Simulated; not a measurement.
# Sn2P2Al6H2, a composed functional: a self-consistent calculation at fixed positions

Program: an electronic-structure code (development build), plane waves with its own PAW datasets. The cell is a known structure type with other elements put in, at an estimated volume. It was generated, and needn't be a real material.

## Input

Lengths are in Å, energies in eV and positions fractional. Keys for the starting density, mixing and convergence are left out.

```yaml
crystal:
  lattice:
    - [5.053913, 0.0, 4.346966]
    - [3.829305, -6.681978, 0.0]
    - [2.604698, 0.0, -4.346966]
  atoms:
    - { symbol: Sn, position: [0.75608, 0.27076, 0.82781] }
    - { symbol: Sn, position: [0.02684, 0.72924, 0.59857] }
    - { symbol: P, position: [0.36444, 0.27832, 0.25664] }
    - { symbol: P, position: [0.64276, 0.72168, 0.03496] }
    - { symbol: Al, position: [0.5957, 0.1586, 0.1785] }
    - { symbol: Al, position: [0.7543, 0.8414, 0.8371] }
    - { symbol: Al, position: [0.1453, 0.4368, 0.9722] }
    - { symbol: Al, position: [0.5821, 0.5632, 0.909] }
    - { symbol: Al, position: [0.4087, 0.3864, 0.4878] }
    - { symbol: Al, position: [0.7951, 0.6136, 0.3742] }
    - { symbol: H, position: [0.266069, 0.142695, 0.379475] }
    - { symbol: H, position: [0.408764, 0.857305, 0.02217] }
kpoints:
  mp_grid: { grid: [3, 3, 4], shift: [0.5, 0.5, 0.5] }
magnetization:
  spin_polarized: false
scf:
  occupations: { method: fermi_dirac, width: 0.0361 }
  lower_state_search: "off"
hamiltonian:
  pseudopotentials: { kind: paw }
  xc: { exchange: r2scan, correlation: pbe }
basis:
  ecutwfc: 500
```

## Result

- Free energy: -16824.2470 eV per cell, -1402.0206 eV per atom (its zero depends on the PAW datasets)
- Energy extrapolated to zero smearing: -16824.2379 eV per cell
- Valence electrons: 58
- k-points at the start of the run: 18
- Spin: not polarised

Electrons near each atom are the smooth valence density's integral over a sphere (radii in Å: Sn 1.40, P 1.39, Al 1.40, H 0.66). The spheres may overlap, only waves up to 11 Å⁻¹ are summed, and the values aren't ionic charges.

| Atom | Electrons |
|---|---|
| Sn 1 | 12.71 |
| Sn 2 | 12.72 |
| P 3 | 6.40 |
| P 4 | 6.41 |
| Al 5 | 3.17 |
| Al 6 | 3.17 |
| Al 7 | 3.23 |
| Al 8 | 3.23 |
| Al 9 | 3.22 |
| Al 10 | 3.23 |
| H 11 | 0.69 |
| H 12 | 0.69 |

Long-wave Fourier components of the smooth valence density, as its integral over the cell times exp(-iG·r), in electrons:

| h k l | d, Å | Re | Im |
|---|---|---|---|
| 0 1 0 | 6.682 | -8.42 | 0.00 |
| 1 0 0 | 5.896 | 3.24 | 11.9 |
| 1 1 0 | 5.896 | 3.23 | 11.9 |
| 0 0 1 | 4.678 | 1.30 | 11.0 |
| 0 1 1 | 4.678 | -1.31 | -11.0 |
| 1 2 0 | 3.687 | -5.65 | -10.8 |
| 1 -1 0 | 3.687 | -5.66 | -10.8 |
| 1 1 -1 | 3.644 | 4.84 | -22.0 |
| 1 -1 -1 | 3.644 | -4.83 | 22.0 |
| 0 2 0 | 3.341 | -21.6 | 0.01 |
| 0 1 -1 | 3.324 | 0.28 | -6.22 |
| 0 2 1 | 3.324 | -0.29 | -6.21 |
| 2 1 0 | 3.285 | 6.96 | 17.1 |
| 1 0 1 | 3.227 | -17.2 | 14.8 |

This state isn't known to be the ground state.
